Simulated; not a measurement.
# Pd6Au4Cs4, r2SCAN: a self-consistent calculation at fixed positions

Program: an electronic-structure code (development build), plane waves with its own PAW datasets. The cell is a known structure type with other elements put in, at an estimated volume. It was generated, and needn't be a real material.

## Input

Lengths are in Å, energies in eV and positions fractional. Keys for the starting density, mixing and convergence are left out.

```yaml
crystal:
  lattice:
    - [4.650881, 6.398591, 0.0]
    - [4.650881, -6.398591, 0.0]
    - [0.082306, 0.0, -6.834191]
  atoms:
    - { symbol: Pd, position: [0.424, 0.576, 0.75] }
    - { symbol: Pd, position: [0.576, 0.424, 0.25] }
    - { symbol: Pd, position: [0.736, 0.0474, 0.6681] }
    - { symbol: Pd, position: [0.9526, 0.264, 0.8319] }
    - { symbol: Pd, position: [0.264, 0.9526, 0.3319] }
    - { symbol: Pd, position: [0.0474, 0.736, 0.1681] }
    - { symbol: Au, position: [0.35465, 0.77315, 0.5437] }
    - { symbol: Au, position: [0.22685, 0.64535, 0.9563] }
    - { symbol: Au, position: [0.64535, 0.22685, 0.4563] }
    - { symbol: Au, position: [0.77315, 0.35465, 0.0437] }
    - { symbol: Cs, position: [0.3405, 0.1305, 0.8616] }
    - { symbol: Cs, position: [0.8695, 0.6595, 0.6384] }
    - { symbol: Cs, position: [0.6595, 0.8695, 0.1384] }
    - { symbol: Cs, position: [0.1305, 0.3405, 0.3616] }
kpoints:
  mp_grid: { grid: [3, 3, 3], shift: [0.0, 0.0, 0.0] }
magnetization:
  spin_polarized: false
scf:
  occupations: { method: gaussian, width: 0.018 }
  lower_state_search: "off"
hamiltonian:
  pseudopotentials: { kind: paw }
  xc: r2scan
basis:
  ecutwfc: 500
```

## Result

- Free energy: -117304.2500 eV per cell, -8378.8750 eV per atom (its zero depends on the PAW datasets)
- Energy extrapolated to zero smearing: -117304.2494 eV per cell
- Valence electrons: 220
- k-points at the start of the run: 10
- Spin: not polarised

Electrons near each atom are the smooth valence density's integral over a sphere (radii in Å: Pd 1.40, Au 1.40, Cs 1.40). The spheres may overlap, only waves up to 11 Å⁻¹ are summed, and the values aren't ionic charges.

| Atom | Electrons |
|---|---|
| Pd 1 | 17.61 |
| Pd 2 | 17.61 |
| Pd 3 | 17.53 |
| Pd 4 | 17.53 |
| Pd 5 | 17.53 |
| Pd 6 | 17.53 |
| Au 7 | 18.18 |
| Au 8 | 18.18 |
| Au 9 | 18.18 |
| Au 10 | 18.18 |
| Cs 11 | 6.69 |
| Cs 12 | 6.69 |
| Cs 13 | 6.69 |
| Cs 14 | 6.69 |

Long-wave Fourier components of the smooth valence density, as its integral over the cell times exp(-iG·r), in electrons:

| h k l | d, Å | Re | Im |
|---|---|---|---|
| 0 1 0 | 7.524 | -14.9 | 0.00 |
| 1 0 0 | 7.524 | -14.9 | 0.00 |
| 1 -1 0 | 6.399 | -58.4 | 0.00 |
| 0 1 1 | 5.083 | -25.7 | 0.00 |
| 1 0 1 | 5.083 | 25.7 | 0.00 |
| 0 1 -1 | 5.034 | -33.7 | 0.00 |
| 1 0 -1 | 5.034 | 33.7 | 0.00 |
| 1 -1 1 | 4.671 | -64.7 | 0.00 |
| 1 -1 -1 | 4.671 | 64.7 | 0.00 |
| 1 1 0 | 4.651 | 63.9 | 0.00 |
| 1 -2 0 | 3.877 | -10.2 | 0.00 |
| 2 -1 0 | 3.877 | -10.2 | 0.00 |
| 0 2 0 | 3.762 | -26.5 | 0.00 |
| 2 0 0 | 3.762 | -26.5 | 0.00 |

This state isn't known to be the ground state.
